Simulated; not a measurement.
# Li5Au, a composed functional: a self-consistent calculation at fixed positions

Program: an electronic-structure code (development build), plane waves with its own PAW datasets. The cell is a known structure type with other elements put in, then strained and with its atoms displaced. It was generated, and needn't be a real material.

## Input

Lengths are in Å, energies in eV and positions fractional. Keys for the starting density, mixing and convergence are left out.

```yaml
crystal:
  lattice:
    - [-0.038673, 3.360519, 3.303275]
    - [3.226932, -0.038821, 3.303423]
    - [3.185755, 3.31949, 0.002356]
  atoms:
    - { symbol: Li, position: [0.627581, 0.603615, 0.65358] }
    - { symbol: Li, position: [0.131856, 0.638386, 0.616769] }
    - { symbol: Li, position: [0.626689, 0.639135, 0.121719] }
    - { symbol: Li, position: [0.610168, 0.126339, 0.653418] }
    - { symbol: Au, position: [0.001372, 0.978224, 0.022147] }
    - { symbol: Li, position: [0.245725, 0.25248, 0.257865] }
kpoints:
  mp_grid: { grid: [5, 5, 5], shift: [0.0, 0.5, 0.5] }
magnetization:
  spin_polarized: false
scf:
  occupations: { method: fermi_dirac }
  lower_state_search: "off"
hamiltonian:
  pseudopotentials: { kind: paw }
  xc:
    exchange: { pbe: { weight: 1.0, kappa: 1.293, mu: 0.1596 } }
    correlation: pbe
basis:
  ecutwfc: 420
```

## Result

- Free energy: -14076.7319 eV per cell, -2346.1220 eV per atom (its zero depends on the PAW datasets)
- Energy extrapolated to zero smearing: -14076.7004 eV per cell
- Valence electrons: 34
- k-points at the start of the run: 63
- Spin: not polarised

Electrons near each atom are the smooth valence density's integral over a sphere (radii in Å: Li 1.40, Au 1.40). The spheres may overlap, only waves up to 11 Å⁻¹ are summed, and the values aren't ionic charges.

| Atom | Electrons |
|---|---|
| Li 1 | 3.06 |
| Li 2 | 3.07 |
| Li 3 | 3.07 |
| Li 4 | 3.05 |
| Au 5 | 17.90 |
| Li 6 | 2.91 |

Long-wave Fourier components of the smooth valence density, as its integral over the cell times exp(-iG·r), in electrons:

| h k l | d, Å | Re | Im |
|---|---|---|---|
| 0 1 0 | 3.835 | 10.9 | 2.78 |
| 1 0 0 | 3.834 | 10.9 | 0.53 |
| 1 1 1 | 3.775 | 10.7 | -0.68 |
| 0 0 1 | 3.771 | 11.2 | -0.68 |
| 1 0 1 | 3.359 | 10.1 | -1.80 |
| 1 1 0 | 3.302 | 10.7 | 1.61 |
| 0 1 1 | 3.225 | 10.8 | 0.08 |
| 2 1 1 | 2.356 | 10.4 | -0.02 |
| 1 -1 0 | 2.355 | 10.3 | -1.56 |
| 0 1 -1 | 2.354 | 10.0 | 2.64 |
| 1 2 1 | 2.308 | 10.1 | 0.54 |
| 1 0 -1 | 2.306 | 10.0 | 2.11 |
| 1 1 2 | 2.299 | 10.0 | -1.40 |
| 2 0 1 | 2.029 | 9.36 | 2.25 |

This state isn't known to be the ground state.
